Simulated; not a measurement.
# Ca4Cu2O6, r2SCAN: a self-consistent calculation at fixed positions

Program: an electronic-structure code (development build), plane waves with its own PAW datasets. The cell is strained, with displaced atoms. It was generated, and needn't be a real material.

## Input

Lengths are in Å, energies in eV and positions fractional. Keys for the starting density, mixing and convergence are left out.

```yaml
crystal:
  lattice:
    - [0.011586, -0.00873, 6.430126]
    - [-0.010752, -3.73862, 0.005062]
    - [6.060717, 1.888904, -1.599185]
  atoms:
    - { symbol: Ca, position: [0.304648, 0.112527, 0.311463] }
    - { symbol: Ca, position: [0.813041, 0.155625, 0.299909] }
    - { symbol: Ca, position: [0.179634, 0.833415, 0.703659] }
    - { symbol: Ca, position: [0.684491, 0.864747, 0.693954] }
    - { symbol: Cu, position: [0.001446, 0.498951, 0.991058] }
    - { symbol: Cu, position: [0.478199, 0.50996, 0.990694] }
    - { symbol: O, position: [0.431098, 0.333074, 0.683988] }
    - { symbol: O, position: [0.905046, 0.35089, 0.683593] }
    - { symbol: O, position: [0.087154, 0.629099, 0.303677] }
    - { symbol: O, position: [0.562863, 0.659632, 0.324486] }
    - { symbol: O, position: [0.005045, 0.994664, 0.998406] }
    - { symbol: O, position: [0.503061, 0.034966, 0.9806] }
kpoints:
  mp_grid: { grid: [3, 5, 3], shift: [0.5, 0.5, 0.5] }
magnetization:
  spin_polarized: false
scf:
  occupations: { method: fermi_dirac }
  lower_state_search: "off"
hamiltonian:
  pseudopotentials: { kind: paw }
  xc: r2scan
basis:
  ecutwfc: 500
```

## Result

- Free energy: -23973.0244 eV per cell, -1997.7520 eV per atom (its zero depends on the PAW datasets)
- Energy extrapolated to zero smearing: -23972.9832 eV per cell
- Valence electrons: 114
- k-points at the start of the run: 23
- Spin: not polarised

Electrons near each atom are the smooth valence density's integral over a sphere (radii in Å: Ca 1.40, Cu 1.40, O 0.95). The spheres may overlap, only waves up to 11 Å⁻¹ are summed, and the values aren't ionic charges.

| Atom | Electrons |
|---|---|
| Ca 1 | 8.70 |
| Ca 2 | 8.58 |
| Ca 3 | 8.61 |
| Ca 4 | 8.73 |
| Cu 5 | 19.68 |
| Cu 6 | 19.56 |
| O 7 | 5.73 |
| O 8 | 5.74 |
| O 9 | 5.73 |
| O 10 | 5.70 |
| O 11 | 5.78 |
| O 12 | 5.78 |

Long-wave Fourier components of the smooth valence density, as its integral over the cell times exp(-iG·r), in electrons:

| h k l | d, Å | Re | Im |
|---|---|---|---|
| 1 0 0 | 6.221 | -0.12 | -2.66 |
| 0 0 1 | 6.058 | 26.3 | 2.88 |
| 1 0 -1 | 5.022 | 2.71 | -1.67 |
| 1 0 1 | 3.877 | -0.07 | -3.66 |
| 0 1 -1 | 3.578 | -17.9 | 1.52 |
| 0 1 0 | 3.567 | -16.7 | 0.35 |
| 1 1 -1 | 3.209 | 3.29 | 3.60 |
| 1 -1 0 | 3.197 | -3.50 | 2.20 |
| 2 0 0 | 3.110 | 32.0 | 2.72 |
| 2 0 -1 | 3.105 | 37.9 | 0.55 |
| 1 0 -2 | 3.043 | -2.77 | -0.20 |
| 0 0 2 | 3.029 | 7.48 | 4.80 |
| 1 -1 1 | 3.005 | 1.52 | 1.75 |
| 1 1 0 | 3.001 | 1.01 | 1.71 |

This state isn't known to be the ground state.
